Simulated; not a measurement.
# Lu2F6, r2SCAN: a self-consistent calculation at fixed positions

Program: an electronic-structure code (development build), plane waves with its own PAW datasets. The cell is a known structure type with other elements put in, then strained and with its atoms displaced. It was generated, and needn't be a real material.

## Input

Lengths are in Å, energies in eV and positions fractional. Keys for the starting density, mixing and convergence are left out.

```yaml
crystal:
  lattice:
    - [3.113149, 5.242534, -0.016969]
    - [-3.056119, 5.209608, -0.098188]
    - [0.046092, -0.037732, 3.331128]
  atoms:
    - { symbol: Lu, position: [0.32822, 0.343997, 0.213292] }
    - { symbol: Lu, position: [0.653135, 0.667154, 0.73277] }
    - { symbol: F, position: [0.401485, 0.9026, 0.270939] }
    - { symbol: F, position: [0.068213, 0.297448, 0.731915] }
    - { symbol: F, position: [0.722644, 0.37943, 0.275186] }
    - { symbol: F, position: [0.579462, 0.103237, 0.715449] }
    - { symbol: F, position: [0.902315, 0.713176, 0.273496] }
    - { symbol: F, position: [0.313559, 0.605114, 0.766732] }
kpoints:
  mp_grid: { grid: [4, 4, 5], shift: [0.5, 0.5, 0.0] }
magnetization:
  spin_polarized: false
scf:
  occupations: { method: fermi_dirac }
  lower_state_search: "off"
hamiltonian:
  pseudopotentials: { kind: paw }
  xc: r2scan
basis:
  ecutwfc: 500
```

## Result

- Free energy: -34362.3544 eV per cell, -4295.2943 eV per atom (its zero depends on the PAW datasets)
- Energy extrapolated to zero smearing: -34362.3544 eV per cell
- Valence electrons: 92
- k-points at the start of the run: 40
- Spin: not polarised

Electrons near each atom are the smooth valence density's integral over a sphere (radii in Å: Lu 1.40, F 0.96). The spheres may overlap, only waves up to 11 Å⁻¹ are summed, and the values aren't ionic charges.

| Atom | Electrons |
|---|---|
| Lu 1 | 22.75 |
| Lu 2 | 22.85 |
| F 3 | 6.77 |
| F 4 | 6.73 |
| F 5 | 6.75 |
| F 6 | 6.77 |
| F 7 | 6.74 |
| F 8 | 6.78 |

Long-wave Fourier components of the smooth valence density, as its integral over the cell times exp(-iG·r), in electrons:

| h k l | d, Å | Re | Im |
|---|---|---|---|
| 1 0 0 | 5.338 | -25.7 | -0.44 |
| 0 1 0 | 5.285 | -25.2 | 0.21 |
| 1 1 0 | 5.225 | -22.2 | -1.97 |
| 0 0 1 | 3.330 | -1.66 | 0.37 |
| 1 -1 0 | 3.084 | 22.0 | 3.46 |
| 2 1 0 | 3.048 | 25.0 | 0.47 |
| 1 2 0 | 3.018 | 20.7 | -0.29 |
| 0 1 -1 | 2.862 | 16.0 | -3.59 |
| 1 0 1 | 2.840 | -18.4 | -9.28 |
| 1 1 -1 | 2.837 | -20.6 | 4.32 |
| 1 0 -1 | 2.810 | 17.4 | -3.76 |
| 1 1 1 | 2.780 | 21.4 | 6.20 |
| 0 1 1 | 2.774 | -20.0 | -3.73 |
| 2 0 0 | 2.669 | -13.2 | 1.74 |

This state isn't known to be the ground state.
